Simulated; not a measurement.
# Ge6Mn6Sc, PBE: a self-consistent calculation at fixed positions

Program: an electronic-structure code (development build), plane waves with its own PAW datasets. The cell is strained, with displaced atoms. It was generated, and needn't be a real material.

## Input

Lengths are in Å, energies in eV and positions fractional. Keys for the starting density, mixing and convergence are left out.

```yaml
crystal:
  lattice:
    - [5.148723, 0.138162, -0.04092]
    - [-2.454709, 4.378525, -0.061551]
    - [-0.064032, -0.148184, 8.355418]
  atoms:
    - { symbol: Ge, position: [0.999642, 0.991577, 0.167702] }
    - { symbol: Ge, position: [0.993656, 0.003516, 0.837363] }
    - { symbol: Mn, position: [0.501385, 0.000773, 0.241995] }
    - { symbol: Mn, position: [0.510477, 0.499605, 0.247727] }
    - { symbol: Mn, position: [0.002122, 0.489254, 0.254629] }
    - { symbol: Mn, position: [0.00315, 0.489636, 0.735298] }
    - { symbol: Mn, position: [0.502127, 0.496662, 0.753628] }
    - { symbol: Mn, position: [0.499308, 0.996307, 0.748078] }
    - { symbol: Sc, position: [0.994038, 0.985725, 0.498867] }
    - { symbol: Ge, position: [0.325583, 0.68163, 0.998657] }
    - { symbol: Ge, position: [0.665832, 0.328558, 0.996245] }
    - { symbol: Ge, position: [0.319555, 0.670677, 0.496202] }
    - { symbol: Ge, position: [0.681246, 0.340202, 0.497146] }
kpoints:
  mp_grid: { grid: [4, 4, 2], shift: [0.5, 0.5, 0.0] }
magnetization:
  spin_polarized: false
scf:
  occupations: { method: fermi_dirac }
  lower_state_search: "off"
hamiltonian:
  pseudopotentials: { kind: paw }
  xc: pbe
basis:
  ecutwfc: 420
```

## Result

- Free energy: -51300.4731 eV per cell, -3946.1902 eV per atom (its zero depends on the PAW datasets)
- Energy extrapolated to zero smearing: -51300.1429 eV per cell
- Valence electrons: 185
- k-points at the start of the run: 16
- Spin: not polarised

Electrons near each atom are the smooth valence density's integral over a sphere (radii in Å: Ge 1.40, Mn 1.40, Sc 1.40). The spheres may overlap, only waves up to 11 Å⁻¹ are summed, and the values aren't ionic charges.

| Atom | Electrons |
|---|---|
| Ge 1 | 13.01 |
| Ge 2 | 12.99 |
| Mn 3 | 14.87 |
| Mn 4 | 14.82 |
| Mn 5 | 14.83 |
| Mn 6 | 14.81 |
| Mn 7 | 14.80 |
| Mn 8 | 14.84 |
| Sc 9 | 9.54 |
| Ge 10 | 13.07 |
| Ge 11 | 13.09 |
| Ge 12 | 13.22 |
| Ge 13 | 13.22 |

Long-wave Fourier components of the smooth valence density, as its integral over the cell times exp(-iG·r), in electrons:

| h k l | d, Å | Re | Im |
|---|---|---|---|
| 0 0 1 | 8.351 | 2.69 | -0.45 |
| 1 0 0 | 4.557 | -14.6 | 1.17 |
| 0 1 0 | 4.441 | -15.7 | 0.10 |
| 1 -1 0 | 4.351 | -19.9 | -0.41 |
| 0 0 2 | 4.175 | -31.2 | -0.74 |
| 1 0 -1 | 4.053 | -0.53 | -0.01 |
| 0 1 -1 | 3.980 | 5.66 | -0.43 |
| 1 0 1 | 3.949 | 0.14 | -0.62 |
| 1 -1 1 | 3.867 | 3.46 | -0.11 |
| 0 1 1 | 3.864 | 7.20 | -0.61 |
| 1 -1 -1 | 3.850 | 6.46 | 0.11 |
| 1 0 -2 | 3.127 | 1.16 | -0.25 |
| 0 1 -2 | 3.097 | -1.38 | 3.00 |
| 1 0 2 | 3.032 | 0.06 | -1.19 |

This state isn't known to be the ground state.
